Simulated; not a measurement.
# Ca2Pd6O8, r2SCAN: a self-consistent calculation at fixed positions

Program: an electronic-structure code (development build), plane waves with its own PAW datasets. The cell is disordered. It was generated, and needn't be a real material.

## Input

Lengths are in Å, energies in eV and positions fractional. Keys for the starting density, mixing and convergence are left out.

```yaml
crystal:
  lattice:
    - [6.751429, 0.109953, -1.960013]
    - [-0.490709, 6.404258, 0.354773]
    - [-0.057171, -0.2896, 4.972062]
  atoms:
    - { symbol: Ca, position: [0.349022, 0.011354, 0.615539] }
    - { symbol: Ca, position: [0.829194, 0.661511, 0.221772] }
    - { symbol: Pd, position: [0.244629, 0.785345, 0.072387] }
    - { symbol: Pd, position: [0.682825, 0.396257, 0.710742] }
    - { symbol: Pd, position: [0.241502, 0.506713, 0.664628] }
    - { symbol: Pd, position: [0.795332, 0.005908, 0.826861] }
    - { symbol: Pd, position: [0.586081, 0.198477, 0.160138] }
    - { symbol: Pd, position: [0.168409, 0.191117, 0.018103] }
    - { symbol: O, position: [0.475395, 0.685583, 0.467246] }
    - { symbol: O, position: [0.973047, 0.997263, 0.493798] }
    - { symbol: O, position: [0.011138, 0.518394, 0.916776] }
    - { symbol: O, position: [0.526601, 0.708735, 0.83207] }
    - { symbol: O, position: [0.064229, 0.243804, 0.39245] }
    - { symbol: O, position: [0.317379, 0.477723, 0.263041] }
    - { symbol: O, position: [0.61598, 0.902768, 0.395004] }
    - { symbol: O, position: [0.959504, 0.747081, 0.728059] }
kpoints:
  mp_grid: { grid: [3, 3, 4], shift: [0.0, 0.0, 0.5] }
magnetization:
  spin_polarized: false
scf:
  occupations: { method: fermi_dirac }
  lower_state_search: "off"
hamiltonian:
  pseudopotentials: { kind: paw }
  xc: r2scan
basis:
  ecutwfc: 500
```

## Result

- Free energy: -50085.6955 eV per cell, -3130.3560 eV per atom (its zero depends on the PAW datasets)
- Energy extrapolated to zero smearing: -50085.5060 eV per cell
- Valence electrons: 176
- k-points at the start of the run: 18
- Spin: not polarised

Electrons near each atom are the smooth valence density's integral over a sphere (radii in Å: Ca 1.40, Pd 1.40, O 0.95). The spheres may overlap, only waves up to 11 Å⁻¹ are summed, and the values aren't ionic charges.

| Atom | Electrons |
|---|---|
| Ca 1 | 8.52 |
| Ca 2 | 8.42 |
| Pd 3 | 17.26 |
| Pd 4 | 17.09 |
| Pd 5 | 17.16 |
| Pd 6 | 17.15 |
| Pd 7 | 17.11 |
| Pd 8 | 17.18 |
| O 9 | 5.45 |
| O 10 | 5.42 |
| O 11 | 5.48 |
| O 12 | 5.51 |
| O 13 | 5.41 |
| O 14 | 5.48 |
| O 15 | 5.49 |
| O 16 | 5.49 |

Long-wave Fourier components of the smooth valence density, as its integral over the cell times exp(-iG·r), in electrons:

| h k l | d, Å | Re | Im |
|---|---|---|---|
| 1 0 0 | 6.708 | -3.41 | -8.82 |
| 0 1 0 | 6.414 | 1.38 | -4.25 |
| 1 -1 0 | 4.825 | -3.90 | 10.2 |
| 0 0 1 | 4.765 | 15.0 | 16.6 |
| 1 0 -1 | 4.562 | 18.2 | -13.6 |
| 1 1 0 | 4.467 | 9.81 | 13.8 |
| 0 1 -1 | 3.870 | 12.4 | 3.62 |
| 0 1 1 | 3.781 | 6.11 | -14.3 |
| 1 -1 -1 | 3.770 | 0.89 | -13.4 |
| 1 1 -1 | 3.667 | 4.26 | -7.87 |
| 1 0 1 | 3.441 | -2.31 | 0.82 |
| 2 0 0 | 3.354 | -27.5 | -17.3 |
| 2 0 -1 | 3.219 | -8.48 | 1.99 |
| 0 2 0 | 3.207 | -0.27 | -7.79 |

This state isn't known to be the ground state.
